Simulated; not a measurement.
# Ce2RhO4, a composed functional: a self-consistent calculation at fixed positions

Program: an electronic-structure code (development build), plane waves with its own PAW datasets. The cell is a known structure type with other elements put in, at an estimated volume. It was generated, and needn't be a real material.

## Input

Lengths are in Å, energies in eV and positions fractional. Keys for the starting density, mixing and convergence are left out.

```yaml
crystal:
  lattice:
    - [0.0, 4.05899, 0.0]
    - [4.05899, 0.0, 0.0]
    - [2.029495, 2.029495, -6.316209]
  atoms:
    - { symbol: Ce, position: [0.351, 0.351, 0.298] }
    - { symbol: Ce, position: [0.649, 0.649, 0.702] }
    - { symbol: Rh, position: [0.0, 0.0, 0.0] }
    - { symbol: O, position: [0.5, 0.0, 0.0] }
    - { symbol: O, position: [0.0, 0.5, 0.0] }
    - { symbol: O, position: [0.75, 0.25, 0.5] }
    - { symbol: O, position: [0.25, 0.75, 0.5] }
kpoints:
  mp_grid: { grid: [5, 5, 3], shift: [0.5, 0.5, 0.0] }
magnetization:
  spin_polarized: false
scf:
  occupations: { method: fermi_dirac }
  lower_state_search: standard
hamiltonian:
  pseudopotentials: { kind: paw }
  xc: { exchange: r2scan, correlation: pbe }
basis:
  ecutwfc: 500
```

## Result

- Free energy: -21876.5631 eV per cell, -3125.2233 eV per atom (its zero depends on the PAW datasets)
- Energy extrapolated to zero smearing: -21876.3929 eV per cell
- Valence electrons: 65
- k-points at the start of the run: 24
- Spin: not polarised

Electrons near each atom are the smooth valence density's integral over a sphere (radii in Å: Ce 1.40, Rh 1.40, O 0.95). The spheres may overlap, only waves up to 11 Å⁻¹ are summed, and the values aren't ionic charges.

| Atom | Electrons |
|---|---|
| Ce 1 | 9.19 |
| Ce 2 | 9.19 |
| Rh 3 | 16.52 |
| O 4 | 5.71 |
| O 5 | 5.71 |
| O 6 | 5.72 |
| O 7 | 5.72 |

Long-wave Fourier components of the smooth valence density, as its integral over the cell times exp(-iG·r), in electrons:

| h k l | d, Å | Re | Im |
|---|---|---|---|
| 0 0 1 | 6.316 | 9.54 | 0.00 |
| 0 1 0 | 3.864 | 5.13 | 0.00 |
| 0 1 1 | 3.864 | 5.13 | 0.00 |
| 1 0 0 | 3.864 | 5.13 | 0.00 |
| 1 0 1 | 3.864 | 5.13 | 0.00 |
| 0 0 2 | 3.158 | 21.5 | 0.00 |
| 0 1 2 | 2.922 | 18.6 | 0.00 |
| 0 1 -1 | 2.922 | 18.6 | 0.00 |
| 1 0 2 | 2.922 | 18.6 | 0.00 |
| 1 0 -1 | 2.922 | 18.6 | 0.00 |
| 1 1 1 | 2.870 | 1.11 | 0.00 |
| 1 -1 0 | 2.870 | 1.11 | 0.00 |
| 1 1 0 | 2.613 | 7.54 | 0.00 |
| 1 1 2 | 2.613 | 7.54 | 0.00 |

This state isn't known to be the ground state.
